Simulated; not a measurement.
# Fe2Cl2O2, PBE +U: a self-consistent calculation at fixed positions

Program: an electronic-structure code (development build), plane waves with its own PAW datasets. The cell is a crystal's, with a point defect. It was generated, and needn't be a real material.

## Input

Lengths are in Å, energies in eV and positions fractional. Keys for the starting density, mixing and convergence are left out.

```yaml
crystal:
  lattice:
    - [3.775479, -0.014495, -0.000854]
    - [-0.030729, 7.981501, -0.007443]
    - [-0.000752, -0.003089, 3.336588]
  atoms:
    - { symbol: Fe, position: [0.977215, 0.090933, 0.493592] }
    - { symbol: Cl, position: [0.488618, 0.901578, 0.996247] }
    - { symbol: O, position: [0.992137, 0.918534, 0.005422] }
    - { symbol: O, position: [0.534019, 0.065521, 0.477288] }
    - { symbol: Cl, position: [0.013029, 0.309092, 0.022817] }
    - { symbol: Fe, position: [0.503394, 0.693896, 0.504514] }
kpoints:
  mp_grid: { grid: [5, 3, 5], shift: [0.5, 0.0, 0.0] }
magnetization:
  spin_polarized: true
scf:
  occupations: { method: cold, width: 0.0247 }
hamiltonian:
  pseudopotentials: { kind: paw }
  xc: pbe
  hubbard:
    projectors: all-electron-ortho-atomic
    sites: [{ species: Fe, l: d, u_eff: 6.01 }]
basis:
  ecutwfc: 420
```

## Result

- Free energy: -12243.3604 eV per cell, -2040.5601 eV per atom (its zero depends on the PAW datasets)
- Energy extrapolated to zero smearing: -12243.3604 eV per cell
- Valence electrons: 58
- k-points at the start of the run: 38
- Spin: collinear
- Total spin moment of the cell: about 5.6 μB

Electrons near each atom are the smooth valence density's integral over a sphere (radii in Å: Fe 1.40, Cl 1.28, O 0.95). The spheres may overlap, only waves up to 11 Å⁻¹ are summed, and the values aren't ionic charges. The spin moments are the program's own, from other spheres that don't overlap.

| Atom | Electrons | Spin moment, μB |
|---|---|---|
| Fe 1 | 16.20 | 2.78 |
| Cl 2 | 6.58 | -0.20 |
| O 3 | 5.65 | -0.05 |
| O 4 | 5.73 | -0.37 |
| Cl 5 | 6.24 | -0.02 |
| Fe 6 | 15.14 | 2.60 |

Long-wave Fourier components of the smooth valence density, as the integral over the cell of the density times exp(-iG·r), in electrons:

| h k l | d, Å | Re | Im |
|---|---|---|---|
| 0 1 0 | 7.981 | 20.5 | 4.13 |
| 0 2 0 | 3.991 | -0.77 | -11.7 |
| 1 0 0 | 3.775 | -0.04 | 2.71 |
| 1 -1 0 | 3.423 | 8.53 | 22.3 |
| 1 1 0 | 3.403 | 10.2 | -17.4 |
| 0 0 1 | 3.337 | -16.0 | -1.46 |
| 0 1 -1 | 3.080 | -3.08 | -1.12 |
| 0 1 1 | 3.076 | -5.65 | -3.01 |
| 1 -2 0 | 2.753 | 6.69 | -1.81 |
| 1 2 0 | 2.732 | 11.5 | 4.38 |
| 0 3 0 | 2.660 | 11.1 | -11.8 |
| 0 2 -1 | 2.562 | 2.20 | 26.9 |
| 0 2 1 | 2.557 | 1.58 | 25.8 |
| 1 0 -1 | 2.501 | 7.79 | -1.97 |

This state isn't known to be the ground state.
